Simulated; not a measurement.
# In2Si2Sb2, r2SCAN: a self-consistent calculation at fixed positions

Program: an electronic-structure code (development build), plane waves with its own PAW datasets. The cell is a known structure type with other elements put in, at an estimated volume. It was generated, and needn't be a real material.

## Input

Lengths are in Å, energies in eV and positions fractional. Keys for the starting density, mixing and convergence are left out.

```yaml
crystal:
  lattice:
    - [3.863259, 0.0, 0.0]
    - [0.0, 3.863259, 0.0]
    - [0.0, 0.0, 8.571026]
  atoms:
    - { symbol: In, position: [0.25, 0.25, 0.24875] }
    - { symbol: In, position: [0.75, 0.75, 0.75125] }
    - { symbol: Si, position: [0.75, 0.25, 0.0] }
    - { symbol: Si, position: [0.25, 0.75, 0.0] }
    - { symbol: Sb, position: [0.25, 0.25, 0.61556] }
    - { symbol: Sb, position: [0.75, 0.75, 0.38444] }
kpoints:
  mp_grid: { grid: [5, 5, 2], shift: [0.5, 0.5, 0.5] }
magnetization:
  spin_polarized: false
scf:
  occupations: { method: fermi_dirac }
  lower_state_search: "off"
hamiltonian:
  pseudopotentials: { kind: paw }
  xc: r2scan
basis:
  ecutwfc: 500
```

## Result

- Free energy: -25496.8536 eV per cell, -4249.4756 eV per atom (its zero depends on the PAW datasets)
- Energy extrapolated to zero smearing: -25496.8046 eV per cell
- Valence electrons: 64
- k-points at the start of the run: 6
- Spin: not polarised

Electrons near each atom are the smooth valence density's integral over a sphere (radii in Å: In 1.40, Si 1.40, Sb 1.40). The spheres may overlap, only waves up to 11 Å⁻¹ are summed, and the values aren't ionic charges.

| Atom | Electrons |
|---|---|
| In 1 | 11.56 |
| In 2 | 11.56 |
| Si 3 | 3.14 |
| Si 4 | 3.14 |
| Sb 5 | 13.10 |
| Sb 6 | 13.10 |

Long-wave Fourier components of the smooth valence density, as its integral over the cell times exp(-iG·r), in electrons:

| h k l | d, Å | Re | Im |
|---|---|---|---|
| 0 0 1 | 8.571 | -13.7 | 0.00 |
| 0 0 2 | 4.285 | -12.4 | 0.00 |
| 0 1 1 | 3.522 | -3.86 | 0.00 |
| 0 1 -1 | 3.522 | 3.86 | 0.00 |
| 1 0 1 | 3.522 | -3.86 | 0.00 |
| 1 0 -1 | 3.522 | 3.86 | 0.00 |
| 0 1 2 | 2.869 | -17.2 | 0.00 |
| 0 1 -2 | 2.869 | 17.2 | 0.00 |
| 1 0 2 | 2.869 | -17.2 | 0.00 |
| 1 0 -2 | 2.869 | 17.2 | 0.00 |
| 0 0 3 | 2.857 | 11.1 | 0.00 |
| 1 1 0 | 2.732 | -28.7 | 0.00 |
| 1 -1 0 | 2.732 | 28.7 | 0.00 |
| 1 1 1 | 2.603 | 12.7 | 0.00 |

This state isn't known to be the ground state.
